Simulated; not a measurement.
# Si2C2, PBE: a self-consistent calculation at fixed positions

Program: an electronic-structure code (development build), plane waves with its own PAW datasets. The cell matches entry 9011661 of the Crystallography Open Database, at 1.015 times its volume per atom.

## Input

Lengths are in Å, energies in eV and positions fractional. Keys for the starting density, mixing and convergence are left out.

```yaml
crystal:
  lattice:
    - [1.545646, 2.677134, 0.0]
    - [-1.545646, 2.677134, 0.0]
    - [0.0, 0.0, 5.073096]
  atoms:
    - { symbol: Si, position: [0.66667, 0.66666, 0.0] }
    - { symbol: Si, position: [0.33334, 0.33333, 0.5] }
    - { symbol: C, position: [0.66667, 0.66666, 0.375] }
    - { symbol: C, position: [0.33334, 0.33333, 0.875] }
kpoints:
  mp_grid: { grid: [7, 7, 4], shift: [0.0, 0.0, 0.5] }
magnetization:
  spin_polarized: false
scf:
  occupations: { method: fermi_dirac, width: 0.0202 }
  lower_state_search: "off"
hamiltonian:
  pseudopotentials: { kind: paw }
  xc: pbe
basis:
  ecutwfc: 420
```

## Result

- Free energy: -1774.3047 eV per cell, -443.5762 eV per atom (its zero depends on the PAW datasets)
- Energy extrapolated to zero smearing: -1774.3047 eV per cell
- Valence electrons: 16
- k-points at the start of the run: 16
- Spin: not polarised

Electrons near each atom are the smooth valence density's integral over a sphere (radii in Å: Si 1.40, C 1.06). The spheres may overlap, only waves up to 11 Å⁻¹ are summed, and the values aren't ionic charges.

| Atom | Electrons |
|---|---|
| Si 1 | 4.46 |
| Si 2 | 4.46 |
| C 3 | 4.23 |
| C 4 | 4.23 |

Long-wave Fourier components of the smooth valence density, as its integral over the cell times exp(-iG·r), in electrons:

| h k l | d, Å | Re | Im |
|---|---|---|---|
| 0 1 0 | 2.677 | -2.98 | 0.00 |
| 1 0 0 | 2.677 | -2.98 | 0.00 |
| 1 1 0 | 2.677 | -2.98 | 0.00 |
| 0 0 2 | 2.537 | 1.17 | 4.19 |
| 0 1 1 | 2.368 | 2.27 | -1.55 |
| 0 1 -1 | 2.368 | -2.27 | -1.55 |
| 1 0 1 | 2.368 | 2.27 | -1.55 |
| 1 0 -1 | 2.368 | -2.27 | -1.55 |
| 1 1 1 | 2.368 | -2.27 | 1.55 |
| 1 1 -1 | 2.368 | 2.27 | 1.55 |
| 0 1 2 | 1.841 | 0.00 | -0.97 |
| 0 1 -2 | 1.841 | 0.00 | 0.97 |
| 1 0 2 | 1.841 | 0.00 | -0.97 |
| 1 0 -2 | 1.841 | 0.00 | 0.97 |

This state isn't known to be the ground state.
